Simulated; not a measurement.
# Ni2CdGa, PBE: a self-consistent calculation at fixed positions

Program: an electronic-structure code (development build), plane waves with its own PAW datasets. The cell is a known structure type with other elements put in, then strained and with its atoms displaced. It was generated, and needn't be a real material.

## Input

Lengths are in Å, energies in eV and positions fractional. Keys for the starting density, mixing and convergence are left out.

```yaml
crystal:
  lattice:
    - [0.00315, 3.106415, 3.106113]
    - [3.102965, 0.010559, 3.098705]
    - [3.103555, 3.099596, 0.009969]
  atoms:
    - { symbol: Ni, position: [0.268687, 0.253248, 0.213259] }
    - { symbol: Ni, position: [0.746867, 0.771638, 0.722841] }
    - { symbol: Cd, position: [0.514973, 0.490601, 0.515355] }
    - { symbol: Ga, position: [0.990614, 0.030321, 0.981754] }
kpoints:
  mp_grid: { grid: [5, 5, 5], shift: [0.0, 0.0, 0.0] }
magnetization:
  spin_polarized: false
scf:
  occupations: { method: tetrahedron }
  lower_state_search: "off"
hamiltonian:
  pseudopotentials: { kind: paw }
  xc: pbe
basis:
  ecutwfc: 420
```

## Result

- Free energy: -23717.1303 eV per cell, -5929.2826 eV per atom (its zero depends on the PAW datasets)
- Valence electrons: 69
- k-points at the start of the run: 63
- Spin: not polarised

Electrons near each atom are the smooth valence density's integral over a sphere (radii in Å: Ni 1.38, Cd 1.40, Ga 1.40). The spheres may overlap, only waves up to 11 Å⁻¹ are summed, and the values aren't ionic charges.

| Atom | Electrons |
|---|---|
| Ni 1 | 17.54 |
| Ni 2 | 17.51 |
| Cd 3 | 18.94 |
| Ga 4 | 11.97 |

Long-wave Fourier components of the smooth valence density, as its integral over the cell times exp(-iG·r), in electrons:

| h k l | d, Å | Re | Im |
|---|---|---|---|
| 1 1 1 | 3.587 | -5.49 | 1.75 |
| 1 0 0 | 3.583 | -7.02 | 2.09 |
| 0 0 1 | 3.572 | -4.16 | 2.75 |
| 0 1 0 | 3.571 | -3.49 | -2.89 |
| 0 1 1 | 3.102 | -4.44 | -4.62 |
| 1 0 1 | 3.098 | -4.77 | -5.22 |
| 1 1 0 | 3.097 | -4.58 | 1.83 |
| 2 1 1 | 2.196 | 39.9 | -1.42 |
| 1 1 2 | 2.193 | 39.0 | 4.51 |
| 1 2 1 | 2.193 | 39.9 | -2.36 |
| 1 0 -1 | 2.191 | 39.3 | -5.92 |
| 1 -1 0 | 2.191 | 39.6 | 0.92 |
| 0 1 -1 | 2.184 | 38.7 | -6.83 |
| 1 2 2 | 1.872 | 0.29 | 1.22 |

This state isn't known to be the ground state.
